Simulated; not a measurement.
# O8P4Ni2, r2SCAN: a self-consistent calculation at fixed positions

Program: an electronic-structure code (development build), plane waves with its own PAW datasets. The cell is a known structure type with other elements put in, then strained and with its atoms displaced. It was generated, and needn't be a real material.

## Input

Lengths are in Å, energies in eV and positions fractional. Keys for the starting density, mixing and convergence are left out.

```yaml
crystal:
  lattice:
    - [5.223709, 3.119097, 0.011119]
    - [5.224414, -3.120277, 0.007452]
    - [1.562881, -0.002969, -4.74266]
  atoms:
    - { symbol: O, position: [0.510611, 0.800253, 0.034271] }
    - { symbol: O, position: [0.18367, 0.525203, 0.450933] }
    - { symbol: O, position: [0.528714, 0.216295, 0.998525] }
    - { symbol: O, position: [0.775553, 0.520917, 0.509158] }
    - { symbol: P, position: [0.90834, 0.719663, 0.360727] }
    - { symbol: P, position: [0.285366, 0.080018, 0.100511] }
    - { symbol: P, position: [0.040828, 0.300124, 0.65409] }
    - { symbol: P, position: [0.739617, 0.91078, 0.88554] }
    - { symbol: Ni, position: [0.330638, 0.685648, 0.74963] }
    - { symbol: Ni, position: [0.652781, 0.334064, 0.255792] }
    - { symbol: O, position: [0.948248, 0.792266, 0.021012] }
    - { symbol: O, position: [0.190912, 0.048276, 0.479765] }
    - { symbol: O, position: [0.024674, 0.230026, 0.966476] }
    - { symbol: O, position: [0.789789, 0.945278, 0.519506] }
kpoints:
  mp_grid: { grid: [4, 4, 4], shift: [0.0, 0.0, 0.5] }
magnetization:
  spin_polarized: false
scf:
  occupations: { method: fermi_dirac, width: 0.0397 }
  lower_state_search: "off"
hamiltonian:
  pseudopotentials: { kind: paw }
  xc: r2scan
basis:
  ecutwfc: 500
```

## Result

- Free energy: -19255.7636 eV per cell, -1375.4117 eV per atom (its zero depends on the PAW datasets)
- Energy extrapolated to zero smearing: -19255.7409 eV per cell
- Valence electrons: 104
- k-points at the start of the run: 32
- Spin: not polarised

Electrons near each atom are the smooth valence density's integral over a sphere (radii in Å: O 0.95, P 1.39, Ni 1.38). The spheres may overlap, only waves up to 11 Å⁻¹ are summed, and the values aren't ionic charges.

| Atom | Electrons |
|---|---|
| O 1 | 5.86 |
| O 2 | 5.81 |
| O 3 | 5.69 |
| O 4 | 5.86 |
| P 5 | 8.56 |
| P 6 | 6.80 |
| P 7 | 7.57 |
| P 8 | 8.18 |
| Ni 9 | 17.20 |
| Ni 10 | 17.30 |
| O 11 | 6.25 |
| O 12 | 5.81 |
| O 13 | 6.10 |
| O 14 | 5.98 |

Long-wave Fourier components of the smooth valence density, as its integral over the cell times exp(-iG·r), in electrons:

| h k l | d, Å | Re | Im |
|---|---|---|---|
| 1 0 0 | 5.283 | -6.18 | 2.87 |
| 0 1 0 | 5.282 | -5.94 | 2.53 |
| 1 1 0 | 4.965 | 18.5 | -0.10 |
| 0 0 1 | 4.745 | 0.48 | -1.55 |
| 1 1 1 | 4.133 | 3.88 | 1.57 |
| 0 1 1 | 3.865 | -13.2 | 0.55 |
| 1 0 1 | 3.861 | 12.7 | 3.06 |
| 1 0 -1 | 3.273 | -28.4 | -2.12 |
| 0 1 -1 | 3.270 | 28.9 | -3.75 |
| 1 -1 0 | 3.120 | -8.74 | -1.33 |
| 1 1 -1 | 2.996 | -4.52 | -0.11 |
| 2 1 0 | 2.924 | -23.0 | -2.07 |
| 1 2 0 | 2.924 | -16.1 | -1.17 |
| 1 2 1 | 2.867 | -31.4 | 0.33 |

This state isn't known to be the ground state.
